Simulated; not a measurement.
# Ni2B2La2, PBE: a self-consistent calculation at fixed positions

Program: an electronic-structure code (development build), plane waves with its own PAW datasets. The cell is disordered. It was generated, and needn't be a real material.

## Input

Lengths are in Å, energies in eV and positions fractional. Keys for the starting density, mixing and convergence are left out.

```yaml
crystal:
  lattice:
    - [4.58109, 0.234577, 1.0428]
    - [0.766086, 4.911645, 0.410537]
    - [0.823979, -1.490182, 5.031691]
  atoms:
    - { symbol: Ni, position: [0.463437, 0.714527, 0.162427] }
    - { symbol: Ni, position: [0.661848, 0.628878, 0.690426] }
    - { symbol: B, position: [0.729663, 0.34188, 0.167887] }
    - { symbol: B, position: [0.612002, 0.230287, 0.544009] }
    - { symbol: La, position: [0.206491, 0.278142, 0.25957] }
    - { symbol: La, position: [0.076209, 0.930873, 0.738211] }
kpoints:
  mp_grid: { grid: [4, 4, 4], shift: [0.0, 0.5, 0.5] }
magnetization:
  spin_polarized: false
scf:
  occupations: { method: fermi_dirac }
  lower_state_search: "off"
hamiltonian:
  pseudopotentials: { kind: paw }
  xc: pbe
basis:
  ecutwfc: 420
```

## Result

- Free energy: -24487.9745 eV per cell, -4081.3291 eV per atom (its zero depends on the PAW datasets)
- Energy extrapolated to zero smearing: -24487.8957 eV per cell
- Valence electrons: 64
- k-points at the start of the run: 32
- Spin: not polarised

Electrons near each atom are the smooth valence density's integral over a sphere (radii in Å: Ni 1.38, B 1.15, La 1.40). The spheres may overlap, only waves up to 11 Å⁻¹ are summed, and the values aren't ionic charges.

| Atom | Electrons |
|---|---|
| Ni 1 | 17.79 |
| Ni 2 | 17.72 |
| B 3 | 2.80 |
| B 4 | 2.45 |
| La 5 | 8.56 |
| La 6 | 8.37 |

Long-wave Fourier components of the smooth valence density, as its integral over the cell times exp(-iG·r), in electrons:

| h k l | d, Å | Re | Im |
|---|---|---|---|
| 0 0 1 | 4.793 | 0.53 | -0.16 |
| 0 1 0 | 4.684 | -10.3 | 19.0 |
| 1 0 0 | 4.208 | -17.7 | 4.02 |
| 1 0 1 | 4.072 | -20.8 | 2.47 |
| 0 1 -1 | 3.928 | 7.66 | 4.44 |
| 1 1 0 | 3.738 | 5.41 | -27.9 |
| 1 1 1 | 3.167 | 5.16 | -3.91 |
| 1 -1 1 | 2.987 | 13.6 | 20.6 |
| 0 1 1 | 2.970 | -2.96 | 2.82 |
| 1 1 -1 | 2.768 | 3.24 | -0.82 |
| 1 -1 0 | 2.747 | 16.0 | 7.67 |
| 1 0 -1 | 2.675 | 9.94 | -11.5 |
| 1 0 2 | 2.572 | 12.5 | 13.3 |
| 0 1 -2 | 2.418 | -10.0 | -18.6 |

This state isn't known to be the ground state.
